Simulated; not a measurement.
# NaCl, PBE: a self-consistent calculation at fixed positions

Program: an electronic-structure code (development build), plane waves with its own PAW datasets. The cell matches entry 9003308 of the Crystallography Open Database, at 1.047 times its volume per atom.

## Input

Lengths are in Å, energies in eV and positions fractional. Keys for the starting density, mixing and convergence are left out.

```yaml
crystal:
  lattice:
    - [0.0, 2.86375932, 2.86375932]
    - [2.86375932, 0.0, 2.86375932]
    - [2.86375932, 2.86375932, 0.0]
  atoms:
    - { symbol: Na, position: [0.0, 0.0, 0.0] }
    - { symbol: Cl, position: [0.5, 0.5, 0.5] }
kpoints:
  mp_grid: { grid: [5, 5, 5], shift: [0.0, 0.0, 0.0] }
magnetization:
  spin_polarized: false
scf:
  occupations: { method: fermi_dirac }
  lower_state_search: "off"
hamiltonian:
  pseudopotentials: { kind: paw }
  xc: pbe
basis:
  ecutwfc: 420
```

## Result

- Free energy: -2569.5540 eV per cell, -1284.7770 eV per atom (its zero depends on the PAW datasets)
- Energy extrapolated to zero smearing: -2569.5540 eV per cell
- Valence electrons: 16
- k-points at the start of the run: 10
- Spin: not polarised

Electrons near each atom are the smooth valence density's integral over a sphere (radii in Å: Na 1.40, Cl 1.28). The spheres may overlap, only waves up to 11 Å⁻¹ are summed, and the values aren't ionic charges.

| Atom | Electrons |
|---|---|
| Na 1 | 8.22 |
| Cl 2 | 6.24 |

Long-wave Fourier components of the smooth valence density, as its integral over the cell times exp(-iG·r), in electrons:

| h k l | d, Å | Re | Im |
|---|---|---|---|
| 0 1 0 | 3.307 | 2.85 | 0.00 |
| 1 0 0 | 3.307 | 2.85 | 0.00 |
| 0 0 1 | 3.307 | 2.85 | 0.00 |
| 1 1 1 | 3.307 | 2.85 | 0.00 |
| 0 1 1 | 2.864 | 9.83 | 0.00 |
| 1 0 1 | 2.864 | 9.83 | 0.00 |
| 1 1 0 | 2.864 | 9.83 | 0.00 |
| 0 1 -1 | 2.025 | 6.81 | 0.00 |
| 1 0 -1 | 2.025 | 6.81 | 0.00 |
| 1 1 2 | 2.025 | 6.81 | 0.00 |
| 1 2 1 | 2.025 | 6.81 | 0.00 |
| 1 -1 0 | 2.025 | 6.81 | 0.00 |
| 2 1 1 | 2.025 | 6.81 | 0.00 |
| 0 2 1 | 1.727 | 4.00 | 0.00 |

This state isn't known to be the ground state.
